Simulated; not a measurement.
# K2Se, a composed functional: a self-consistent calculation at fixed positions

Program: an electronic-structure code (development build), plane waves with its own PAW datasets. The cell is a known structure type with other elements put in, at an estimated volume. It was generated, and needn't be a real material.

## Input

Lengths are in Å, energies in eV and positions fractional. Keys for the starting density, mixing and convergence are left out.

```yaml
crystal:
  lattice:
    - [0.0, 3.76732, 3.76732]
    - [3.76732, 0.0, 3.76732]
    - [3.76732, 3.76732, 0.0]
  atoms:
    - { symbol: K, position: [0.25, 0.25, 0.25] }
    - { symbol: K, position: [0.75, 0.75, 0.75] }
    - { symbol: Se, position: [0.0, 0.0, 0.0] }
kpoints:
  mp_grid: { grid: [4, 4, 4], shift: [0.0, 0.0, 0.0] }
magnetization:
  spin_polarized: false
scf:
  occupations: { method: fermi_dirac, width: 0.0904 }
  lower_state_search: "off"
hamiltonian:
  pseudopotentials: { kind: paw }
  xc: { exchange: r2scan, correlation: pbe }
basis:
  ecutwfc: 500
```

## Result

- Free energy: -8566.7628 eV per cell, -2855.5876 eV per atom (its zero depends on the PAW datasets)
- Energy extrapolated to zero smearing: -8566.7628 eV per cell
- Valence electrons: 34
- k-points at the start of the run: 8
- Spin: not polarised

Electrons near each atom are the smooth valence density's integral over a sphere (radii in Å: K 1.40, Se 1.40). The spheres may overlap, only waves up to 11 Å⁻¹ are summed, and the values aren't ionic charges.

| Atom | Electrons |
|---|---|
| K 1 | 7.86 |
| K 2 | 7.86 |
| Se 3 | 15.09 |

Long-wave Fourier components of the smooth valence density, as its integral over the cell times exp(-iG·r), in electrons:

| h k l | d, Å | Re | Im |
|---|---|---|---|
| 0 0 1 | 4.350 | 13.5 | 0.00 |
| 0 1 0 | 4.350 | 13.5 | 0.00 |
| 1 0 0 | 4.350 | 13.5 | 0.00 |
| 1 1 1 | 4.350 | 13.5 | 0.00 |
| 0 1 1 | 3.767 | 0.53 | 0.00 |
| 1 0 1 | 3.767 | 0.53 | 0.00 |
| 1 1 0 | 3.767 | 0.53 | 0.00 |
| 0 1 -1 | 2.664 | 18.9 | 0.00 |
| 1 0 -1 | 2.664 | 18.9 | 0.00 |
| 1 1 2 | 2.664 | 18.9 | 0.00 |
| 1 2 1 | 2.664 | 18.9 | 0.00 |
| 1 -1 0 | 2.664 | 18.9 | 0.00 |
| 2 1 1 | 2.664 | 18.9 | 0.00 |
| 1 1 -1 | 2.272 | 8.65 | 0.00 |

This state isn't known to be the ground state.
